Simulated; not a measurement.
# YbB2, PBE: a self-consistent calculation at fixed positions

Program: an electronic-structure code (development build), plane waves with its own PAW datasets. The cell matches entry 1510855 of the Crystallography Open Database, at 0.987 times its volume per atom.

## Input

Lengths are in Å, energies in eV and positions fractional. Keys for the starting density, mixing and convergence are left out.

```yaml
crystal:
  lattice:
    - [1.617962, 2.80239, 0.0]
    - [-1.617962, 2.80239, 0.0]
    - [0.0, 0.0, 3.714996]
  atoms:
    - { symbol: Yb, position: [0.0, 0.0, 0.0] }
    - { symbol: B, position: [0.3333, 0.3334, 0.5] }
    - { symbol: B, position: [0.6666, 0.6667, 0.5] }
kpoints:
  mp_grid: { grid: [6, 6, 5], shift: [0.0, 0.0, 0.0] }
magnetization:
  spin_polarized: false
scf:
  occupations: { method: fermi_dirac }
  lower_state_search: "off"
hamiltonian:
  pseudopotentials: { kind: paw }
  xc: pbe
basis:
  ecutwfc: 420
```

## Result

- Free energy: -14108.0142 eV per cell, -4702.6714 eV per atom (its zero depends on the PAW datasets)
- Energy extrapolated to zero smearing: -14107.9444 eV per cell
- Valence electrons: 30
- k-points at the start of the run: 39
- Spin: not polarised

Electrons near each atom are the smooth valence density's integral over a sphere (radii in Å: Yb 1.40, B 1.15). The spheres may overlap, only waves up to 11 Å⁻¹ are summed, and the values aren't ionic charges.

| Atom | Electrons |
|---|---|
| Yb 1 | 22.35 |
| B 2 | 3.05 |
| B 3 | 3.05 |

Long-wave Fourier components of the smooth valence density, as its integral over the cell times exp(-iG·r), in electrons:

| h k l | d, Å | Re | Im |
|---|---|---|---|
| 0 0 1 | 3.715 | 14.7 | 0.00 |
| 0 1 0 | 2.802 | 14.4 | 0.00 |
| 1 0 0 | 2.802 | 14.4 | 0.00 |
| 1 1 0 | 2.802 | 14.4 | 0.00 |
| 0 1 1 | 2.237 | 13.9 | 0.00 |
| 0 1 -1 | 2.237 | 13.9 | 0.00 |
| 1 0 1 | 2.237 | 13.9 | 0.00 |
| 1 0 -1 | 2.237 | 13.9 | 0.00 |
| 1 1 1 | 2.237 | 13.9 | 0.00 |
| 1 1 -1 | 2.237 | 13.9 | 0.00 |
| 0 0 2 | 1.857 | 11.4 | 0.00 |
| 1 -1 0 | 1.618 | 9.14 | 0.00 |
| 1 2 0 | 1.618 | 9.14 | 0.00 |
| 2 1 0 | 1.618 | 9.14 | 0.00 |

This state isn't known to be the ground state.
